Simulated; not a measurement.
# YbP, LDA +U with spin-orbit coupling: a self-consistent calculation at fixed positions

Program: an electronic-structure code (development build), plane waves with its own PAW datasets. The cell is a known structure type with other elements put in, at an estimated volume. It was generated, and needn't be a real material.

## Input

Lengths are in Å, energies in eV and positions fractional. Keys for the starting density, mixing and convergence are left out.

```yaml
crystal:
  lattice:
    - [0.0, 2.76895907, 2.76895907]
    - [2.76895907, 0.0, 2.76895907]
    - [2.76895907, 2.76895907, 0.0]
  atoms:
    - { symbol: Yb, position: [0.0, 0.0, 0.0] }
    - { symbol: P, position: [0.5, 0.5, 0.5] }
kpoints:
  mp_grid: { grid: [6, 6, 6], shift: [0.0, 0.0, 0.0] }
magnetization:
  noncollinear: true
  spin_orbit: true
scf:
  occupations: { method: fermi_dirac, width: 0.0396 }
hamiltonian:
  pseudopotentials: { kind: paw_fr }
  xc: lda
  hubbard:
    projectors: all-electron-ortho-atomic
    sites: [{ species: Yb, l: f, u_eff: 6.43 }]
basis:
  ecutwfc: 420
```

## Result

- Free energy: -14303.3366 eV per cell, -7151.6683 eV per atom (its zero depends on the PAW datasets)
- Energy extrapolated to zero smearing: -14303.3325 eV per cell
- Valence electrons: 29
- k-points at the start of the run: 16
- Spin: spinor wavefunctions, with every site's spin moment under 0.01 μB

Electrons near each atom are the smooth valence density's integral over a sphere (radii in Å: Yb 1.40, P 1.39). The spheres may overlap, only waves up to 11 Å⁻¹ are summed, and the values aren't ionic charges.

| Atom | Electrons |
|---|---|
| Yb 1 | 22.24 |
| P 2 | 4.53 |

Eigenvalues of the Hubbard occupation matrices (spin and orbital together):

- Yb 1 4f: 0.94 0.94 0.97 0.97 0.97 0.97 0.99 0.99 0.99 0.99 0.99 0.99 1.00 1.00

Long-wave Fourier components of the smooth valence density, as its integral over the cell times exp(-iG·r), in electrons:

| h k l | d, Å | Re | Im |
|---|---|---|---|
| 0 0 1 | 3.197 | 15.0 | 0.00 |
| 0 1 0 | 3.197 | 15.0 | 0.00 |
| 1 0 0 | 3.197 | 15.0 | 0.00 |
| 1 1 1 | 3.197 | 15.0 | 0.00 |
| 0 1 1 | 2.769 | 17.2 | 0.00 |
| 1 0 1 | 2.769 | 17.2 | 0.00 |
| 1 1 0 | 2.769 | 17.2 | 0.00 |
| 0 1 -1 | 1.958 | 11.9 | 0.00 |
| 1 0 -1 | 1.958 | 11.9 | 0.00 |
| 1 1 2 | 1.958 | 11.9 | 0.00 |
| 1 2 1 | 1.958 | 11.9 | 0.00 |
| 1 -1 0 | 1.958 | 11.9 | 0.00 |
| 2 1 1 | 1.958 | 11.9 | 0.00 |
| 0 1 2 | 1.670 | 9.59 | 0.00 |

A later search on this cell and these settings reached a lower state, so the state above isn't the ground state.
